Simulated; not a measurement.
# Cd2CaP2As2Mn2Na2, LDA: a self-consistent calculation at fixed positions

Program: an electronic-structure code (development build), plane waves with its own PAW datasets. The cell is a stack of two films. It was generated, and needn't be a real material.

## Input

Lengths are in Å, energies in eV and positions fractional. Keys for the starting density, mixing and convergence are left out.

```yaml
crystal:
  lattice:
    - [4.113477, -0.036847, 0.012272]
    - [0.061281, -7.216492, -0.128908]
    - [0.025, 0.157907, 8.964422]
  atoms:
    - { symbol: Cd, position: [0.523715, 0.975978, 0.357835] }
    - { symbol: Cd, position: [0.524572, 0.683685, 0.063803] }
    - { symbol: Ca, position: [0.02481, 0.335162, 0.198889] }
    - { symbol: P, position: [0.530467, 0.61486, 0.360634] }
    - { symbol: P, position: [0.569183, 0.122714, 0.085993] }
    - { symbol: As, position: [0.885551, 0.576087, 0.603611] }
    - { symbol: As, position: [0.318693, 0.022985, 0.861694] }
    - { symbol: Mn, position: [0.293877, 0.796755, 0.616665] }
    - { symbol: Mn, position: [0.801909, 0.789514, 0.852875] }
    - { symbol: Na, position: [0.831315, 0.159226, 0.613349] }
    - { symbol: Na, position: [0.28252, 0.437733, 0.851641] }
kpoints:
  mp_grid: { grid: [5, 3, 2], shift: [0.0, 0.5, 0.0] }
magnetization:
  spin_polarized: false
scf:
  occupations: { method: fermi_dirac, width: 0.0813 }
  lower_state_search: "off"
hamiltonian:
  pseudopotentials: { kind: paw }
  xc: lda
basis:
  ecutwfc: 420
```

## Result

- Free energy: -39619.6311 eV per cell, -3601.7846 eV per atom (its zero depends on the PAW datasets)
- Energy extrapolated to zero smearing: -39619.4854 eV per cell
- Valence electrons: 138
- k-points at the start of the run: 16
- Spin: not polarised

Electrons near each atom are the smooth valence density's integral over a sphere (radii in Å: Cd 1.40, Ca 1.40, P 1.39, As 1.40, Mn 1.40, Na 1.40). The spheres may overlap, only waves up to 11 Å⁻¹ are summed, and the values aren't ionic charges.

| Atom | Electrons |
|---|---|
| Cd 1 | 18.74 |
| Cd 2 | 18.85 |
| Ca 3 | 8.46 |
| P 4 | 4.25 |
| P 5 | 4.43 |
| As 6 | 14.00 |
| As 7 | 14.04 |
| Mn 8 | 14.26 |
| Mn 9 | 14.32 |
| Na 10 | 8.28 |
| Na 11 | 8.32 |

Long-wave Fourier components of the smooth valence density, as its integral over the cell times exp(-iG·r), in electrons:

| h k l | d, Å | Re | Im |
|---|---|---|---|
| 0 0 1 | 8.960 | 3.91 | 16.3 |
| 0 1 0 | 7.212 | 11.9 | 33.2 |
| 0 1 -1 | 5.718 | 6.59 | 3.73 |
| 0 1 1 | 5.523 | -17.4 | 1.49 |
| 0 0 2 | 4.480 | 1.01 | -0.23 |
| 1 0 0 | 4.113 | -23.4 | 1.64 |
| 0 1 -2 | 3.868 | -10.7 | -15.7 |
| 1 0 1 | 3.747 | -5.34 | 12.8 |
| 0 1 2 | 3.746 | -1.61 | 39.7 |
| 1 0 -1 | 3.729 | -17.8 | -23.6 |
| 0 2 0 | 3.606 | 1.20 | -8.12 |
| 1 1 0 | 3.600 | -25.6 | -23.5 |
| 1 -1 0 | 3.546 | -15.2 | 13.1 |
| 0 2 -1 | 3.387 | -12.0 | 4.47 |

This state isn't known to be the ground state.
